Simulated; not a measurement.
# N2NaCu, a composed functional: a self-consistent calculation at fixed positions

Program: an electronic-structure code (development build), plane waves with its own PAW datasets. The cell is a known structure type with other elements put in, at an estimated volume. It was generated, and needn't be a real material.

## Input

Lengths are in Å, energies in eV and positions fractional. Keys for the starting density, mixing and convergence are left out.

```yaml
crystal:
  lattice:
    - [0.0, 2.85768505, 0.0]
    - [2.81272199, -1.42884252, 0.0]
    - [-0.56928841, 1.42884252, -5.31093764]
  atoms:
    - { symbol: "N", position: [0.278, 0.761, 0.205] }
    - { symbol: "N", position: [0.722, 0.239, 0.795] }
    - { symbol: Na, position: [0.5, 0.5, 0.5] }
    - { symbol: Cu, position: [0.0, 0.0, 0.0] }
kpoints:
  mp_grid: { grid: [7, 6, 4], shift: [0.0, 0.5, 0.5] }
magnetization:
  spin_polarized: false
scf:
  occupations: { method: fermi_dirac, width: 0.0516 }
  lower_state_search: "off"
hamiltonian:
  pseudopotentials: { kind: paw }
  xc: { exchange: pbe, correlation: lyp }
basis:
  ecutwfc: 420
```

## Result

- Free energy: -8878.2396 eV per cell, -2219.5599 eV per atom (its zero depends on the PAW datasets)
- Energy extrapolated to zero smearing: -8878.2290 eV per cell
- Valence electrons: 38
- k-points at the start of the run: 84
- Spin: not polarised

Electrons near each atom are the smooth valence density's integral over a sphere (radii in Å: N 1.02, Na 1.40, Cu 1.40). The spheres may overlap, only waves up to 11 Å⁻¹ are summed, and the values aren't ionic charges.

| Atom | Electrons |
|---|---|
| N 1 | 4.65 |
| N 2 | 4.65 |
| Na 3 | 8.68 |
| Cu 4 | 19.24 |

Long-wave Fourier components of the smooth valence density, as its integral over the cell times exp(-iG·r), in electrons:

| h k l | d, Å | Re | Im |
|---|---|---|---|
| 0 0 1 | 5.311 | 11.6 | 0.00 |
| 0 1 0 | 2.797 | 7.88 | 0.00 |
| 0 0 2 | 2.655 | 14.7 | 0.00 |
| 0 1 -1 | 2.591 | 14.1 | 0.00 |
| 1 -1 1 | 2.502 | 6.06 | 0.00 |
| 1 0 0 | 2.502 | 6.06 | 0.00 |
| 1 0 1 | 2.448 | 13.6 | 0.00 |
| 1 -1 0 | 2.448 | 13.6 | 0.00 |
| 0 1 1 | 2.373 | 23.9 | 0.00 |
| 1 0 -1 | 2.116 | 21.3 | 0.00 |
| 1 -1 2 | 2.116 | 21.3 | 0.00 |
| 0 1 -2 | 2.037 | 3.69 | 0.00 |
| 1 -1 -1 | 2.021 | 4.50 | 0.00 |
| 1 0 2 | 2.021 | 4.50 | 0.00 |

This state isn't known to be the ground state.
